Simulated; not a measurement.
# Re2Ga2Ge2, a composed functional: a self-consistent calculation at fixed positions

Program: an electronic-structure code (development build), plane waves with its own PAW datasets. The cell is a known structure type with other elements put in, at an estimated volume. It was generated, and needn't be a real material.

## Input

Lengths are in Å, energies in eV and positions fractional. Keys for the starting density, mixing and convergence are left out.

```yaml
crystal:
  lattice:
    - [3.272423, 0.0, 0.0]
    - [0.0, 3.272423, 0.0]
    - [0.0, 0.0, 8.251234]
  atoms:
    - { symbol: Re, position: [0.75, 0.75, 0.73063] }
    - { symbol: Re, position: [0.25, 0.25, 0.26937] }
    - { symbol: Ga, position: [0.25, 0.25, 0.9146] }
    - { symbol: Ga, position: [0.75, 0.75, 0.0854] }
    - { symbol: Ge, position: [0.75, 0.75, 0.4152] }
    - { symbol: Ge, position: [0.25, 0.25, 0.5848] }
kpoints:
  mp_grid: { grid: [4, 4, 1], shift: [0, 0, 0] }
magnetization:
  spin_polarized: false
scf:
  occupations: { method: fermi_dirac, width: 0.069 }
hamiltonian:
  pseudopotentials: { kind: paw }
  xc: { preset: r2scan0, exx: 0.202 }
basis:
  ecutwfc: 500
```

## Result

The hybrid ran on the mesh above. Its free energy and density were then corrected to a 6×6×2 mesh, by adding the change that an r2SCAN run showed between the two meshes.

- Free energy: -37938.5111 eV per cell, -6323.0852 eV per atom (its zero depends on the PAW datasets)
- Valence electrons: 84
- k-points at the start of the run: 6
- Spin: not polarised

Electrons near each atom are the smooth valence density's integral over a sphere (radii in Å: Re 1.40, Ga 1.40, Ge 1.40). The spheres may overlap, only waves up to 11 Å⁻¹ are summed, and the values aren't ionic charges.

| Atom | Electrons |
|---|---|
| Re 1 | 13.80 |
| Re 2 | 13.80 |
| Ga 3 | 12.30 |
| Ga 4 | 12.30 |
| Ge 5 | 13.53 |
| Ge 6 | 13.53 |

Long-wave Fourier components of the smooth valence density, as its integral over the cell times exp(-iG·r), in electrons:

| h k l | d, Å | Re | Im |
|---|---|---|---|
| 0 0 1 | 8.251 | -4.97 | 0.00 |
| 0 1 1 | 3.042 | 2.59 | 0.00 |
| 0 1 -1 | 3.042 | -2.59 | 0.00 |
| 1 0 1 | 3.042 | 2.59 | 0.00 |
| 1 0 -1 | 3.042 | -2.59 | 0.00 |
| 0 0 3 | 2.750 | 5.20 | 0.00 |
| 0 1 2 | 2.564 | 2.51 | 0.00 |
| 0 1 -2 | 2.564 | -2.51 | 0.00 |
| 1 0 2 | 2.564 | 2.51 | 0.00 |
| 1 0 -2 | 2.564 | -2.51 | 0.00 |
| 1 1 0 | 2.314 | -43.5 | 0.00 |
| 1 -1 0 | 2.314 | 43.5 | 0.00 |
| 1 1 1 | 2.228 | 2.10 | 0.00 |
| 1 1 -1 | 2.228 | 2.10 | 0.00 |

This state isn't known to be the ground state.
